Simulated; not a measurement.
# Pd2, PBE: a self-consistent calculation at fixed positions

Program: an electronic-structure code (development build), plane waves with its own PAW datasets. The system is an isolated atom, molecule or cluster in a periodic box.

## Input

Lengths are in Å, energies in eV and positions fractional. Keys for the starting density, mixing and convergence are left out.

```yaml
crystal:
  lattice:
    - [9.518038, 0.0, 0.0]
    - [0.0, 9.189279, 0.0]
    - [0.0, 0.0, 7.985193]
  atoms:
    - { symbol: Pd, position: [0.577416, 0.217144, 0.020972] }
    - { symbol: Pd, position: [0.770569, 0.441253, 0.348583] }
kpoints:
  mp_grid: { grid: [1, 1, 1], shift: [0.0, 0.0, 0.0] }
magnetization:
  spin_polarized: false
scf:
  occupations: { method: fermi_dirac }
  lower_state_search: "off"
hamiltonian:
  pseudopotentials: { kind: paw }
  xc: pbe
basis:
  ecutwfc: 420
```

## Result

- Free energy: -13938.6482 eV per cell, -6969.3241 eV per atom (its zero depends on the PAW datasets)
- Energy extrapolated to zero smearing: -13938.5181 eV per cell
- Valence electrons: 36
- k-points at the start of the run: 1
- Spin: not polarised

Electrons near each atom are the smooth valence density's integral over a sphere (radii in Å: Pd 1.40). The spheres may overlap, only waves up to 11 Å⁻¹ are summed, and the values aren't ionic charges.

| Atom | Electrons |
|---|---|
| Pd 1 | 16.92 |
| Pd 2 | 16.92 |

Long-wave Fourier components of the smooth valence density, as its integral over the cell times exp(-iG·r), in electrons:

| h k l | d, Å | Re | Im |
|---|---|---|---|
| 1 0 0 | 9.518 | -13.0 | 25.1 |
| 0 1 0 | 9.189 | -12.5 | -22.9 |
| 0 0 1 | 7.985 | 6.93 | -15.9 |
| 1 1 0 | 6.611 | 8.46 | -0.17 |
| 1 -1 0 | 6.611 | -18.3 | -26.9 |
| 1 0 1 | 6.117 | -1.27 | -1.56 |
| 1 0 -1 | 6.117 | -29.3 | -1.99 |
| 0 1 1 | 6.027 | 5.07 | -0.45 |
| 0 1 -1 | 6.027 | 18.7 | -23.9 |
| 1 1 1 | 5.092 | -8.06 | 19.6 |
| 1 1 -1 | 5.092 | 12.3 | 26.8 |
| 1 -1 1 | 5.092 | -18.0 | 3.39 |
| 1 -1 -1 | 5.092 | 7.09 | -11.2 |
| 2 0 0 | 4.759 | -6.09 | -8.61 |

This state isn't known to be the ground state.
